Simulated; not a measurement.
# GeAg2S4Ba, PBE: a self-consistent calculation at fixed positions

Program: an electronic-structure code (development build), plane waves with its own PAW datasets. The cell is disordered. It was generated, and needn't be a real material.

## Input

Lengths are in Å, energies in eV and positions fractional. Keys for the starting density, mixing and convergence are left out.

```yaml
crystal:
  lattice:
    - [6.761284, -0.219334, 0.115899]
    - [0.813564, 5.108937, 0.386094]
    - [1.088693, -0.197069, 5.728584]
  atoms:
    - { symbol: Ge, position: [0.535682, 0.514485, 0.683882] }
    - { symbol: Ag, position: [0.750342, 0.434736, 0.109126] }
    - { symbol: Ag, position: [0.359998, 0.06776, 0.5813] }
    - { symbol: S, position: [0.151631, 0.490787, 0.881462] }
    - { symbol: S, position: [0.26125, 0.605726, 0.416201] }
    - { symbol: S, position: [0.438575, 0.823455, 0.040525] }
    - { symbol: S, position: [0.09646, 0.090629, 0.150646] }
    - { symbol: Ba, position: [0.853974, 0.958998, 0.682544] }
kpoints:
  mp_grid: { grid: [3, 4, 3], shift: [0.5, 0.0, 0.0] }
magnetization:
  spin_polarized: false
scf:
  occupations: { method: fermi_dirac }
  lower_state_search: "off"
hamiltonian:
  pseudopotentials: { kind: paw }
  xc: pbe
basis:
  ecutwfc: 420
```

## Result

- Free energy: -29033.6015 eV per cell, -3629.2002 eV per atom (its zero depends on the PAW datasets)
- Energy extrapolated to zero smearing: -29033.5439 eV per cell
- Valence electrons: 86
- k-points at the start of the run: 19
- Spin: not polarised

Electrons near each atom are the smooth valence density's integral over a sphere (radii in Å: Ge 1.40, Ag 1.40, S 1.32, Ba 1.40). The spheres may overlap, only waves up to 11 Å⁻¹ are summed, and the values aren't ionic charges.

| Atom | Electrons |
|---|---|
| Ge 1 | 12.64 |
| Ag 2 | 17.89 |
| Ag 3 | 17.87 |
| S 4 | 5.11 |
| S 5 | 5.10 |
| S 6 | 5.13 |
| S 7 | 5.10 |
| Ba 8 | 7.35 |

Long-wave Fourier components of the smooth valence density, as the integral over the cell of the density times exp(-iG·r), in electrons:

| h k l | d, Å | Re | Im |
|---|---|---|---|
| 1 0 0 | 6.579 | -16.6 | -1.16 |
| 0 0 1 | 5.706 | -2.62 | 10.9 |
| 0 1 0 | 5.141 | -7.94 | -6.37 |
| 1 0 1 | 4.806 | 19.4 | 6.05 |
| 1 1 0 | 4.297 | 6.59 | -20.7 |
| 1 0 -1 | 3.942 | 4.40 | 28.9 |
| 0 1 1 | 3.907 | -18.9 | 5.42 |
| 1 -1 0 | 3.843 | 1.94 | -17.6 |
| 1 1 1 | 3.745 | -2.56 | -13.4 |
| 0 1 -1 | 3.737 | -13.9 | -5.61 |
| 1 -1 1 | 3.316 | -9.02 | 14.4 |
| 2 0 0 | 3.290 | -8.42 | 9.40 |
| 1 1 -1 | 3.187 | 15.9 | -6.74 |
| 2 0 1 | 3.130 | -12.1 | 1.02 |

This state isn't known to be the ground state.
